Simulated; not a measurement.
# Na2Ba4Re2O12, PBE: a self-consistent calculation at fixed positions

Program: an electronic-structure code (development build), plane waves with its own PAW datasets. The cell is disordered. It was generated, and needn't be a real material.

## Input

Lengths are in Å, energies in eV and positions fractional. Keys for the starting density, mixing and convergence are left out.

```yaml
crystal:
  lattice:
    - [6.933675, 0.493966, 1.145418]
    - [1.100211, 6.529951, -0.101401]
    - [-0.099191, 1.614121, 6.513031]
  atoms:
    - { symbol: Na, position: [0.285769, 0.622458, 0.341652], spin: 0.0 }
    - { symbol: Na, position: [0.576046, 0.433218, 0.052367], spin: 0.0 }
    - { symbol: Ba, position: [0.686908, 0.95344, 0.253272], spin: 0.0 }
    - { symbol: Ba, position: [0.968691, 0.460367, 0.183218], spin: 0.0 }
    - { symbol: Ba, position: [0.312287, 0.090036, 0.958487], spin: 0.0 }
    - { symbol: Ba, position: [0.216376, 0.05231, 0.494265], spin: 0.0 }
    - { symbol: Re, position: [0.94206, 0.734218, 0.595847], spin: 2.0 }
    - { symbol: Re, position: [0.453408, 0.630259, 0.681231], spin: -2.0 }
    - { symbol: O, position: [0.269812, 0.594569, 0.986017], spin: 0.0 }
    - { symbol: O, position: [0.02459, 0.021091, 0.218942], spin: 0.0 }
    - { symbol: O, position: [0.109474, 0.796807, 0.064425], spin: 0.0 }
    - { symbol: O, position: [0.848734, 0.220396, 0.553672], spin: 0.0 }
    - { symbol: O, position: [0.612364, 0.586962, 0.315102], spin: 0.0 }
    - { symbol: O, position: [0.926701, 0.94772, 0.806109], spin: 0.0 }
    - { symbol: O, position: [0.595906, 0.772974, 0.861088], spin: 0.0 }
    - { symbol: O, position: [0.802776, 0.771815, 0.94237], spin: 0.0 }
    - { symbol: O, position: [0.202168, 0.484451, 0.815135], spin: 0.0 }
    - { symbol: O, position: [0.647947, 0.32586, 0.382451], spin: 0.0 }
    - { symbol: O, position: [0.689123, 0.303276, 0.746123], spin: 0.0 }
    - { symbol: O, position: [0.660042, 0.008234, 0.772238], spin: 0.0 }
kpoints:
  mp_grid: { grid: [3, 3, 3], shift: [0.0, 0.5, 0.0] }
magnetization:
  spin_polarized: true
scf:
  occupations: { method: gaussian, width: 0.1163 }
hamiltonian:
  pseudopotentials: { kind: paw }
  xc: pbe
basis:
  ecutwfc: 420
```

## Result

- Free energy: -55281.9766 eV per cell, -2764.0988 eV per atom (its zero depends on the PAW datasets)
- Energy extrapolated to zero smearing: -55281.9542 eV per cell
- Valence electrons: 160
- k-points at the start of the run: 14
- Spin: collinear
- Total spin moment of the cell: about 4.1 μB

Electrons near each atom are the smooth valence density's integral over a sphere (radii in Å: Na 1.40, Ba 1.40, Re 1.40, O 0.95). The spheres may overlap, only waves up to 11 Å⁻¹ are summed, and the values aren't ionic charges. The spin moments are the program's own, from other spheres that don't overlap.

| Atom | Electrons | Spin moment, μB |
|---|---|---|
| Na 1 | 8.63 | 0.01 |
| Na 2 | 8.64 | 0.00 |
| Ba 3 | 7.52 | 0.03 |
| Ba 4 | 7.55 | 0.02 |
| Ba 5 | 7.52 | 0.01 |
| Ba 6 | 7.57 | -0.02 |
| Re 7 | 13.22 | 2.12 |
| Re 8 | 13.37 | -0.33 |
| O 9 | 5.58 | -0.14 |
| O 10 | 5.57 | 0.07 |
| O 11 | 5.49 | 0.03 |
| O 12 | 5.42 | 0.01 |
| O 13 | 5.55 | 0.01 |
| O 14 | 5.47 | 0.38 |
| O 15 | 5.59 | 0.01 |
| O 16 | 5.62 | 0.11 |
| O 17 | 5.55 | -0.10 |
| O 18 | 5.46 | 0.01 |
| O 19 | 5.41 | -0.07 |
| O 20 | 5.46 | 0.27 |

Long-wave Fourier components of the smooth valence density, as its integral over the cell times exp(-iG·r), in electrons:

| h k l | d, Å | Re | Im |
|---|---|---|---|
| 1 0 0 | 6.810 | -2.32 | 8.98 |
| 0 0 1 | 6.503 | 3.55 | 10.2 |
| 0 1 0 | 6.327 | -8.67 | 25.4 |
| 1 1 0 | 5.189 | 24.5 | 11.5 |
| 0 1 1 | 5.040 | -9.72 | 6.40 |
| 1 0 1 | 5.000 | -9.15 | -11.1 |
| 1 1 1 | 4.646 | -18.5 | 1.96 |
| 1 0 -1 | 4.454 | -0.21 | 0.89 |
| 1 -1 0 | 4.228 | 10.6 | 3.44 |
| 0 1 -1 | 4.156 | 7.86 | -0.87 |
| 1 1 -1 | 3.645 | 0.61 | 11.3 |
| 1 -1 -1 | 3.639 | 14.7 | -3.66 |
| 1 -1 1 | 3.458 | -3.21 | 3.23 |
| 2 0 0 | 3.405 | -2.75 | -9.22 |

This state isn't known to be the ground state.
